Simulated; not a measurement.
# Pt, HSE06: a self-consistent calculation at fixed positions

Program: an electronic-structure code (development build), plane waves with its own PAW datasets. The cell is a known structure type with other elements put in, then strained and with its atoms displaced. It was generated, and needn't be a real material.

## Input

Lengths are in Å, energies in eV and positions fractional. Keys for the starting density, mixing and convergence are left out.

```yaml
crystal:
  lattice:
    - [0.052875, 2.020539, 1.980272]
    - [1.96278, 0.008674, 2.024473]
    - [1.960659, 2.062618, 0.010796]
  atoms:
    - { symbol: Pt, position: [0.979447, 0.983374, 0.956896] }
kpoints:
  mp_grid: { grid: [5, 5, 5], shift: [0, 0, 0] }
magnetization:
  spin_polarized: false
scf:
  occupations: { method: fermi_dirac }
hamiltonian:
  pseudopotentials: { kind: paw }
  xc: hse06
basis:
  ecutwfc: 420
```

## Result

The hybrid ran on the mesh above. Its free energy and density were then corrected to a 8×8×8 mesh, by adding the change that a PBE run showed between the two meshes.

- Free energy: -12525.1060 eV per cell, -12525.1060 eV per atom (its zero depends on the PAW datasets)
- Valence electrons: 18
- k-points at the start of the run: 63
- Spin: not polarised

Electrons near each atom are the smooth valence density's integral over a sphere (radii in Å: Pt 1.40). The spheres may overlap, only waves up to 11 Å⁻¹ are summed, and the values aren't ionic charges.

| Atom | Electrons |
|---|---|
| Pt 1 | 17.01 |

Long-wave Fourier components of the smooth valence density, as its integral over the cell times exp(-iG·r), in electrons:

| h k l | d, Å | Re | Im |
|---|---|---|---|
| 1 1 1 | 2.325 | 7.05 | 3.89 |
| 0 1 0 | 2.310 | 7.96 | 0.83 |
| 0 0 1 | 2.306 | 7.67 | 2.13 |
| 1 0 0 | 2.242 | 7.59 | 0.99 |
| 1 0 1 | 2.037 | 6.04 | 2.55 |
| 1 1 0 | 1.996 | 6.21 | 1.48 |
| 0 1 1 | 1.934 | 5.63 | 2.21 |
| 0 1 -1 | 1.438 | 2.92 | -0.49 |
| 1 1 2 | 1.421 | 2.02 | 1.98 |
| 2 1 1 | 1.413 | 2.25 | 1.65 |
| 1 2 1 | 1.409 | 2.25 | 1.57 |
| 1 -1 0 | 1.385 | 2.61 | 0.06 |
| 1 0 -1 | 1.370 | 2.47 | -0.35 |
| 1 0 2 | 1.231 | 1.28 | 1.01 |

This state isn't known to be the ground state.
